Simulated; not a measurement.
# Pt5Sr, LDA: a self-consistent calculation at fixed positions

Program: an electronic-structure code (development build), plane waves with its own PAW datasets. The cell matches entry 1523823 of the Crystallography Open Database, at 1.035 times its volume per atom.

## Input

Lengths are in Å, energies in eV and positions fractional. Keys for the starting density, mixing and convergence are left out.

```yaml
crystal:
  lattice:
    - [5.45854189, 0.0, 0.0]
    - [-2.72927095, 4.72723685, 0.0]
    - [0.0, 0.0, 4.41376261]
  atoms:
    - { symbol: Pt, position: [0.5, 0.0, 0.5] }
    - { symbol: Pt, position: [0.5, 0.5, 0.5] }
    - { symbol: Pt, position: [0.0, 0.5, 0.5] }
    - { symbol: Pt, position: [0.3333, 0.6667, 0.0] }
    - { symbol: Pt, position: [0.6666, 0.3333, 0.0] }
    - { symbol: Sr, position: [0.0, 0.0, 0.0] }
kpoints:
  mp_grid: { grid: [4, 4, 4], shift: [0.0, 0.0, 0.0] }
magnetization:
  spin_polarized: false
scf:
  occupations: { method: gaussian, width: 0.0211 }
hamiltonian:
  pseudopotentials: { kind: paw }
  xc: lda
basis:
  ecutwfc: 420
```

## Result

- Free energy: -64672.1306 eV per cell, -10778.6884 eV per atom (its zero depends on the PAW datasets)
- Energy extrapolated to zero smearing: -64672.1295 eV per cell
- Valence electrons: 100
- k-points at the start of the run: 21
- Spin: not polarised

Electrons near each atom are the smooth valence density's integral over a sphere (radii in Å: Pt 1.40, Sr 1.40). The spheres may overlap, only waves up to 11 Å⁻¹ are summed, and the values aren't ionic charges.

| Atom | Electrons |
|---|---|
| Pt 1 | 17.04 |
| Pt 2 | 17.05 |
| Pt 3 | 17.05 |
| Pt 4 | 17.03 |
| Pt 5 | 17.03 |
| Sr 6 | 8.08 |

Long-wave Fourier components of the smooth valence density, as its integral over the cell times exp(-iG·r), in electrons:

| h k l | d, Å | Re | Im |
|---|---|---|---|
| 0 1 0 | 4.727 | -22.0 | 0.00 |
| 1 -1 0 | 4.727 | -22.0 | 0.00 |
| 1 0 0 | 4.727 | -22.0 | 0.00 |
| 0 0 1 | 4.414 | -7.29 | 0.00 |
| 0 1 1 | 3.226 | 4.98 | 0.00 |
| 0 1 -1 | 3.226 | 4.98 | 0.00 |
| 1 0 1 | 3.226 | 4.97 | 0.00 |
| 1 0 -1 | 3.226 | 4.97 | 0.00 |
| 1 -1 1 | 3.226 | 4.97 | 0.00 |
| 1 -1 -1 | 3.226 | 4.97 | 0.00 |
| 1 1 0 | 2.729 | 13.7 | 0.01 |
| 1 -2 0 | 2.729 | 13.7 | 0.01 |
| 2 -1 0 | 2.729 | 13.7 | 0.01 |
| 0 2 0 | 2.364 | 19.6 | 0.00 |

This state isn't known to be the ground state.
